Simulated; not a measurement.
# NPbCa3, a composed functional: a self-consistent calculation at fixed positions

Program: an electronic-structure code (development build), plane waves with its own PAW datasets. The cell is a known structure type with other elements put in, then strained and with its atoms displaced. It was generated, and needn't be a real material.

## Input

Lengths are in Å, energies in eV and positions fractional. Keys for the starting density, mixing and convergence are left out.

```yaml
crystal:
  lattice:
    - [5.006946, -0.005188, -0.123677]
    - [-0.005188, 4.76204, 0.170388]
    - [-0.123677, 0.170388, 5.126559]
  atoms:
    - { symbol: "N", position: [0.499423, 0.456233, 0.518162] }
    - { symbol: Pb, position: [0.921046, 0.978779, 0.982193] }
    - { symbol: Ca, position: [0.002154, 0.440063, 0.505914] }
    - { symbol: Ca, position: [0.432177, 0.992883, 0.55953] }
    - { symbol: Ca, position: [0.513895, 0.511899, 0.011115] }
kpoints:
  mp_grid: { grid: [4, 4, 4], shift: [0.5, 0.5, 0.0] }
magnetization:
  spin_polarized: false
scf:
  occupations: { method: fermi_dirac, width: 0.1187 }
  lower_state_search: "off"
hamiltonian:
  pseudopotentials: { kind: paw }
  xc: { exchange: r2scan, correlation: pbesol }
basis:
  ecutwfc: 500
```

## Result

- Free energy: -17800.3345 eV per cell, -3560.0669 eV per atom (its zero depends on the PAW datasets)
- Energy extrapolated to zero smearing: -17800.2619 eV per cell
- Valence electrons: 49
- k-points at the start of the run: 32
- Spin: not polarised

Electrons near each atom are the smooth valence density's integral over a sphere (radii in Å: N 1.02, Pb 1.40, Ca 1.40). The spheres may overlap, only waves up to 11 Å⁻¹ are summed, and the values aren't ionic charges.

| Atom | Electrons |
|---|---|
| N 1 | 4.75 |
| Pb 2 | 12.18 |
| Ca 3 | 8.47 |
| Ca 4 | 8.59 |
| Ca 5 | 8.46 |

Long-wave Fourier components of the smooth valence density, as its integral over the cell times exp(-iG·r), in electrons:

| h k l | d, Å | Re | Im |
|---|---|---|---|
| 0 0 1 | 5.113 | -0.84 | 4.38 |
| 1 0 0 | 5.003 | -1.97 | 2.63 |
| 0 1 0 | 4.754 | -0.69 | -1.69 |
| 1 0 -1 | 3.666 | 4.13 | 8.51 |
| 0 1 1 | 3.607 | 6.43 | 8.00 |
| 1 0 1 | 3.492 | 5.00 | 6.15 |
| 1 1 0 | 3.447 | 5.56 | 0.15 |
| 1 -1 0 | 3.445 | 6.64 | 1.96 |
| 0 1 -1 | 3.368 | 6.00 | 1.66 |
| 1 -1 -1 | 2.974 | 18.5 | 4.61 |
| 1 1 1 | 2.880 | 17.6 | 5.27 |
| 1 1 -1 | 2.836 | 16.7 | 7.77 |
| 1 -1 1 | 2.753 | 18.1 | 1.81 |
| 0 0 2 | 2.556 | 22.2 | -3.68 |

This state isn't known to be the ground state.
